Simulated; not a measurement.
# Y2C2I2, RPBE: a self-consistent calculation at fixed positions

Program: an electronic-structure code (development build), plane waves with its own PAW datasets. The cell matches entry 8103927 of the Crystallography Open Database, at 1.010 times its volume per atom.

## Input

Lengths are in Å, energies in eV and positions fractional. Keys for the starting density, mixing and convergence are left out.

```yaml
crystal:
  lattice:
    - [3.59842152, 1.93915495, 0.0]
    - [3.59842152, -1.93915495, 0.0]
    - [0.54301355, 0.0, -10.43102847]
  atoms:
    - { symbol: "Y", position: [0.147, 0.147, 0.864] }
    - { symbol: "Y", position: [0.853, 0.853, 0.136] }
    - { symbol: C, position: [0.42366, 0.42366, 0.9694] }
    - { symbol: C, position: [0.57634, 0.57634, 0.0306] }
    - { symbol: I, position: [0.1707, 0.1707, 0.3324] }
    - { symbol: I, position: [0.8293, 0.8293, 0.6676] }
kpoints:
  mp_grid: { grid: [5, 5, 2], shift: [0.5, 0.5, 0.0] }
magnetization:
  spin_polarized: false
scf:
  occupations: { method: fermi_dirac }
  lower_state_search: "off"
hamiltonian:
  pseudopotentials: { kind: paw }
  xc: rpbe
basis:
  ecutwfc: 420
```

## Result

- Free energy: -23264.4509 eV per cell, -3877.4085 eV per atom (its zero depends on the PAW datasets)
- Energy extrapolated to zero smearing: -23264.4182 eV per cell
- Valence electrons: 64
- k-points at the start of the run: 18
- Spin: not polarised

Electrons near each atom are the smooth valence density's integral over a sphere (radii in Å: Y 1.40, C 1.06, I 1.40). The spheres may overlap, only waves up to 11 Å⁻¹ are summed, and the values aren't ionic charges.

| Atom | Electrons |
|---|---|
| Y 1 | 8.93 |
| Y 2 | 8.93 |
| C 3 | 4.27 |
| C 4 | 4.27 |
| I 5 | 15.18 |
| I 6 | 15.18 |

Long-wave Fourier components of the smooth valence density, as its integral over the cell times exp(-iG·r), in electrons:

| h k l | d, Å | Re | Im |
|---|---|---|---|
| 0 0 1 | 10.431 | 4.87 | 0.00 |
| 0 0 2 | 5.215 | -10.2 | 0.00 |
| 1 1 0 | 3.594 | -13.1 | 0.00 |
| 0 0 3 | 3.477 | 17.2 | 0.00 |
| 1 1 1 | 3.453 | -1.93 | 0.00 |
| 1 0 0 | 3.413 | 13.2 | 0.00 |
| 0 1 0 | 3.413 | 13.2 | 0.00 |
| 1 1 -1 | 3.345 | 15.2 | 0.00 |
| 1 0 1 | 3.268 | -14.3 | 0.00 |
| 0 1 1 | 3.268 | -14.3 | 0.00 |
| 1 0 -1 | 3.220 | 4.06 | 0.00 |
| 0 1 -1 | 3.220 | 4.06 | 0.00 |
| 1 1 2 | 3.034 | 31.7 | 0.00 |
| 1 1 -2 | 2.890 | -14.0 | 0.00 |

This state isn't known to be the ground state.
